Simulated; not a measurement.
# CsZn4As3, r2SCAN: a self-consistent calculation at fixed positions

Program: an electronic-structure code (development build), plane waves with its own PAW datasets. The cell is strained, with displaced atoms. It was generated, and needn't be a real material.

## Input

Lengths are in Å, energies in eV and positions fractional. Keys for the starting density, mixing and convergence are left out.

```yaml
crystal:
  lattice:
    - [4.237754, 0.096014, -0.063466]
    - [0.096014, 4.248945, 0.014968]
    - [-0.160546, 0.037862, 10.371173]
  atoms:
    - { symbol: Cs, position: [0.982807, 0.028838, 0.495975] }
    - { symbol: Zn, position: [0.014502, 0.465928, 0.155877] }
    - { symbol: Zn, position: [0.552493, 0.960794, 0.144339] }
    - { symbol: Zn, position: [0.007364, 0.464621, 0.840017] }
    - { symbol: Zn, position: [0.511989, 0.979129, 0.836969] }
    - { symbol: As, position: [0.520408, 0.534005, 0.264299] }
    - { symbol: As, position: [0.501288, 0.4355, 0.721035] }
    - { symbol: As, position: [0.04512, 0.976338, 0.997917] }
kpoints:
  mp_grid: { grid: [4, 4, 2], shift: [0.0, 0.0, 0.0] }
magnetization:
  spin_polarized: false
scf:
  occupations: { method: fermi_dirac }
  lower_state_search: "off"
hamiltonian:
  pseudopotentials: { kind: paw }
  xc: r2scan
basis:
  ecutwfc: 500
```

## Result

- Free energy: -33584.7910 eV per cell, -4198.0989 eV per atom (its zero depends on the PAW datasets)
- Energy extrapolated to zero smearing: -33584.7834 eV per cell
- Valence electrons: 102
- k-points at the start of the run: 20
- Spin: not polarised

Electrons near each atom are the smooth valence density's integral over a sphere (radii in Å: Cs 1.40, Zn 1.40, As 1.40). The spheres may overlap, only waves up to 11 Å⁻¹ are summed, and the values aren't ionic charges.

| Atom | Electrons |
|---|---|
| Cs 1 | 6.68 |
| Zn 2 | 11.31 |
| Zn 3 | 11.42 |
| Zn 4 | 11.28 |
| Zn 5 | 11.32 |
| As 6 | 14.34 |
| As 7 | 14.31 |
| As 8 | 14.29 |

Long-wave Fourier components of the smooth valence density, as its integral over the cell times exp(-iG·r), in electrons:

| h k l | d, Å | Re | Im |
|---|---|---|---|
| 0 0 1 | 10.367 | 28.2 | 0.73 |
| 0 0 2 | 5.184 | -21.7 | -2.74 |
| 0 1 0 | 4.246 | -6.23 | -1.91 |
| 1 0 0 | 4.233 | -7.26 | 1.37 |
| 1 0 -1 | 3.962 | 6.93 | -1.65 |
| 0 1 1 | 3.940 | 18.5 | 4.54 |
| 0 1 -1 | 3.918 | 2.69 | 1.46 |
| 1 0 1 | 3.877 | 12.8 | -3.13 |
| 0 0 3 | 3.456 | -19.2 | -2.41 |
| 1 0 -2 | 3.329 | 31.9 | -7.13 |
| 0 1 2 | 3.298 | 33.7 | 4.90 |
| 0 1 -2 | 3.271 | 35.1 | 1.41 |
| 1 0 2 | 3.231 | 34.4 | -2.06 |
| 1 1 0 | 3.068 | -1.32 | -3.41 |

This state isn't known to be the ground state.
